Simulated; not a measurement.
# H6FePt2, PBE: a self-consistent calculation at fixed positions

Program: an electronic-structure code (development build), plane waves with its own PAW datasets. The cell is a known structure type with other elements put in, then strained and with its atoms displaced. It was generated, and needn't be a real material.

## Input

Lengths are in Å, energies in eV and positions fractional. Keys for the starting density, mixing and convergence are left out.

```yaml
crystal:
  lattice:
    - [-0.003504, 3.1838, 3.16943]
    - [3.223066, -0.030785, 3.196711]
    - [3.21572, 3.203735, -0.023439]
  atoms:
    - { symbol: H, position: [0.735399, 0.21885, 0.254116] }
    - { symbol: H, position: [0.29097, 0.78055, 0.231046] }
    - { symbol: H, position: [0.223513, 0.748951, 0.75077] }
    - { symbol: H, position: [0.760471, 0.206813, 0.773403] }
    - { symbol: H, position: [0.222765, 0.311206, 0.721086] }
    - { symbol: H, position: [0.757533, 0.760987, 0.261976] }
    - { symbol: Fe, position: [0.001047, 0.025965, 0.97944] }
    - { symbol: Pt, position: [0.239438, 0.217724, 0.303658] }
    - { symbol: Pt, position: [0.743414, 0.746937, 0.762773] }
kpoints:
  mp_grid: { grid: [5, 5, 5], shift: [0.0, 0.0, 0.0] }
magnetization:
  spin_polarized: false
scf:
  occupations: { method: fermi_dirac, width: 0.0204 }
  lower_state_search: "off"
hamiltonian:
  pseudopotentials: { kind: paw }
  xc: pbe
basis:
  ecutwfc: 420
```

## Result

- Free energy: -29617.9397 eV per cell, -3290.8822 eV per atom (its zero depends on the PAW datasets)
- Energy extrapolated to zero smearing: -29617.9360 eV per cell
- Valence electrons: 58
- k-points at the start of the run: 63
- Spin: not polarised

Electrons near each atom are the smooth valence density's integral over a sphere (radii in Å: H 0.66, Fe 1.40, Pt 1.40). The spheres may overlap, only waves up to 11 Å⁻¹ are summed, and the values aren't ionic charges.

| Atom | Electrons |
|---|---|
| H 1 | 0.66 |
| H 2 | 0.59 |
| H 3 | 0.62 |
| H 4 | 0.72 |
| H 5 | 0.63 |
| H 6 | 0.61 |
| Fe 7 | 16.85 |
| Pt 8 | 16.86 |
| Pt 9 | 16.83 |

Long-wave Fourier components of the smooth valence density, as its integral over the cell times exp(-iG·r), in electrons:

| h k l | d, Å | Re | Im |
|---|---|---|---|
| 0 1 0 | 3.730 | 15.2 | -1.77 |
| 0 0 1 | 3.719 | 9.47 | 2.32 |
| 1 0 0 | 3.688 | 13.1 | 0.03 |
| 1 1 1 | 3.682 | 13.2 | -0.49 |
| 0 1 1 | 3.221 | -9.70 | 1.54 |
| 1 0 1 | 3.209 | -9.44 | 5.56 |
| 1 1 0 | 3.195 | -9.50 | -5.42 |
| 0 1 -1 | 2.282 | 22.8 | 2.43 |
| 1 -1 0 | 2.277 | 23.9 | 1.01 |
| 1 2 1 | 2.269 | 23.8 | -0.90 |
| 1 1 2 | 2.269 | 23.4 | -3.13 |
| 1 0 -1 | 2.267 | 23.3 | 2.49 |
| 2 1 1 | 2.246 | 23.8 | 0.35 |
| 0 2 1 | 1.946 | 7.27 | -1.64 |

This state isn't known to be the ground state.
